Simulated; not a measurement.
# Co2RbO6Na7, PBE: a self-consistent calculation at fixed positions

Program: an electronic-structure code (development build), plane waves with its own PAW datasets. The cell is strained, with displaced atoms. It was generated, and needn't be a real material.

## Input

Lengths are in Å, energies in eV and positions fractional. Keys for the starting density, mixing and convergence are left out.

```yaml
crystal:
  lattice:
    - [0.031441, 4.503422, 0.02464]
    - [5.43952, -2.212744, -0.081095]
    - [0.331626, -0.058953, -10.83139]
  atoms:
    - { symbol: Co, position: [0.607255, 0.170912, 0.768123] }
    - { symbol: Co, position: [0.417599, 0.836439, 0.245639] }
    - { symbol: Rb, position: [0.996123, 0.991465, 0.009491] }
    - { symbol: O, position: [0.675246, 0.329618, 0.601937] }
    - { symbol: O, position: [0.331749, 0.64884, 0.385527] }
    - { symbol: O, position: [0.33154, 0.633393, 0.117849] }
    - { symbol: O, position: [0.671587, 0.357947, 0.896977] }
    - { symbol: Na, position: [0.26235, 0.532913, 0.90398] }
    - { symbol: Na, position: [0.745647, 0.461218, 0.106178] }
    - { symbol: Na, position: [0.4869, 0.010001, 0.486153] }
    - { symbol: Na, position: [0.870549, 0.698764, 0.729713] }
    - { symbol: Na, position: [0.121507, 0.285674, 0.275852] }
    - { symbol: O, position: [0.419489, 0.83463, 0.723171] }
    - { symbol: O, position: [0.583878, 0.154921, 0.268788] }
    - { symbol: Na, position: [0.223327, 0.452249, 0.594739] }
    - { symbol: Na, position: [0.778274, 0.538072, 0.41935] }
kpoints:
  mp_grid: { grid: [4, 4, 2], shift: [0.0, 0.0, 0.0] }
magnetization:
  spin_polarized: false
scf:
  occupations: { method: fermi_dirac }
  lower_state_search: "off"
hamiltonian:
  pseudopotentials: { kind: paw }
  xc: pbe
basis:
  ecutwfc: 420
```

## Result

- Free energy: -27331.1455 eV per cell, -1708.1966 eV per atom (its zero depends on the PAW datasets)
- Energy extrapolated to zero smearing: -27330.8767 eV per cell
- Valence electrons: 142
- k-points at the start of the run: 20
- Spin: not polarised

Electrons near each atom are the smooth valence density's integral over a sphere (radii in Å: Co 1.39, Rb 1.40, O 0.95, Na 1.40). The spheres may overlap, only waves up to 11 Å⁻¹ are summed, and the values aren't ionic charges.

| Atom | Electrons |
|---|---|
| Co 1 | 17.14 |
| Co 2 | 17.70 |
| Rb 3 | 7.46 |
| O 4 | 5.59 |
| O 5 | 5.64 |
| O 6 | 5.60 |
| O 7 | 5.62 |
| Na 8 | 8.34 |
| Na 9 | 8.38 |
| Na 10 | 8.44 |
| Na 11 | 8.36 |
| Na 12 | 8.41 |
| O 13 | 5.55 |
| O 14 | 5.64 |
| Na 15 | 8.38 |
| Na 16 | 8.42 |

Long-wave Fourier components of the smooth valence density, as its integral over the cell times exp(-iG·r), in electrons:

| h k l | d, Å | Re | Im |
|---|---|---|---|
| 0 0 1 | 10.826 | -3.17 | -1.89 |
| 0 1 0 | 5.450 | -12.7 | -1.86 |
| 0 0 2 | 5.413 | -25.6 | 2.14 |
| 0 1 1 | 4.955 | 12.4 | -1.88 |
| 0 1 -1 | 4.785 | -14.0 | 1.88 |
| 1 0 0 | 4.183 | -32.4 | 1.91 |
| 1 -1 0 | 4.141 | -39.3 | 1.07 |
| 0 1 2 | 3.927 | -13.0 | 0.49 |
| 1 0 1 | 3.910 | -7.86 | 2.85 |
| 1 -1 -1 | 3.902 | -6.37 | 0.61 |
| 1 0 -1 | 3.894 | 24.3 | -0.51 |
| 1 -1 1 | 3.833 | 24.5 | 0.47 |
| 0 1 -2 | 3.760 | -18.3 | -3.40 |
| 0 0 3 | 3.609 | -1.13 | -0.47 |

This state isn't known to be the ground state.
